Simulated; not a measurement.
# Cs2Pb2F6, r2SCAN: a self-consistent calculation at fixed positions

Program: an electronic-structure code (development build), plane waves with its own PAW datasets. The cell is strained, with displaced atoms. It was generated, and needn't be a real material.

## Input

Lengths are in Å, energies in eV and positions fractional. Keys for the starting density, mixing and convergence are left out.

```yaml
crystal:
  lattice:
    - [3.406302, 1.979997, 5.355183]
    - [-3.416757, 1.978188, 5.362512]
    - [-0.006794, -3.928337, 5.34786]
  atoms:
    - { symbol: Cs, position: [0.227603, 0.272018, 0.217564] }
    - { symbol: Cs, position: [0.716338, 0.731892, 0.759784] }
    - { symbol: Pb, position: [0.978904, 0.995008, 0.008505] }
    - { symbol: Pb, position: [0.48857, 0.458288, 0.492629] }
    - { symbol: F, position: [0.767951, 0.683603, 0.265522] }
    - { symbol: F, position: [0.293704, 0.763548, 0.703225] }
    - { symbol: F, position: [0.685451, 0.261216, 0.785994] }
    - { symbol: F, position: [0.792777, 0.177846, 0.262093] }
    - { symbol: F, position: [0.176054, 0.260389, 0.7857] }
    - { symbol: F, position: [0.281908, 0.811107, 0.155282] }
kpoints:
  mp_grid: { grid: [3, 3, 3], shift: [0.5, 0.0, 0.0] }
magnetization:
  spin_polarized: false
scf:
  occupations: { method: fermi_dirac, width: 0.0377 }
  lower_state_search: "off"
hamiltonian:
  pseudopotentials: { kind: paw }
  xc: r2scan
basis:
  ecutwfc: 500
```

## Result

- Free energy: -40081.1041 eV per cell, -4008.1104 eV per atom (its zero depends on the PAW datasets)
- Energy extrapolated to zero smearing: -40081.1041 eV per cell
- Valence electrons: 88
- k-points at the start of the run: 14
- Spin: not polarised

Electrons near each atom are the smooth valence density's integral over a sphere (radii in Å: Cs 1.40, Pb 1.40, F 0.96). The spheres may overlap, only waves up to 11 Å⁻¹ are summed, and the values aren't ionic charges.

| Atom | Electrons |
|---|---|
| Cs 1 | 6.68 |
| Cs 2 | 6.69 |
| Pb 3 | 12.01 |
| Pb 4 | 11.77 |
| F 5 | 6.70 |
| F 6 | 6.69 |
| F 7 | 6.71 |
| F 8 | 6.76 |
| F 9 | 6.73 |
| F 10 | 6.73 |

Long-wave Fourier components of the smooth valence density, as the integral over the cell of the density times exp(-iG·r), in electrons:

| h k l | d, Å | Re | Im |
|---|---|---|---|
| 0 1 0 | 5.551 | 1.24 | -2.73 |
| 1 0 0 | 5.546 | -0.73 | 0.83 |
| 0 0 1 | 5.538 | 5.34 | -0.35 |
| 1 1 1 | 5.355 | 1.39 | -2.66 |
| 1 1 0 | 4.768 | 21.1 | -3.70 |
| 0 1 1 | 4.760 | 21.8 | -1.75 |
| 1 0 1 | 4.750 | 22.8 | -6.12 |
| 1 0 -1 | 3.412 | 11.7 | 2.46 |
| 1 -1 0 | 3.412 | 12.9 | 1.89 |
| 0 1 -1 | 3.410 | 14.3 | 2.83 |
| 1 2 1 | 3.327 | 11.6 | -0.39 |
| 2 1 1 | 3.322 | 11.8 | -0.11 |
| 1 1 2 | 3.316 | 11.9 | 2.38 |
| 1 1 -1 | 2.907 | 0.73 | -2.80 |

This state isn't known to be the ground state.
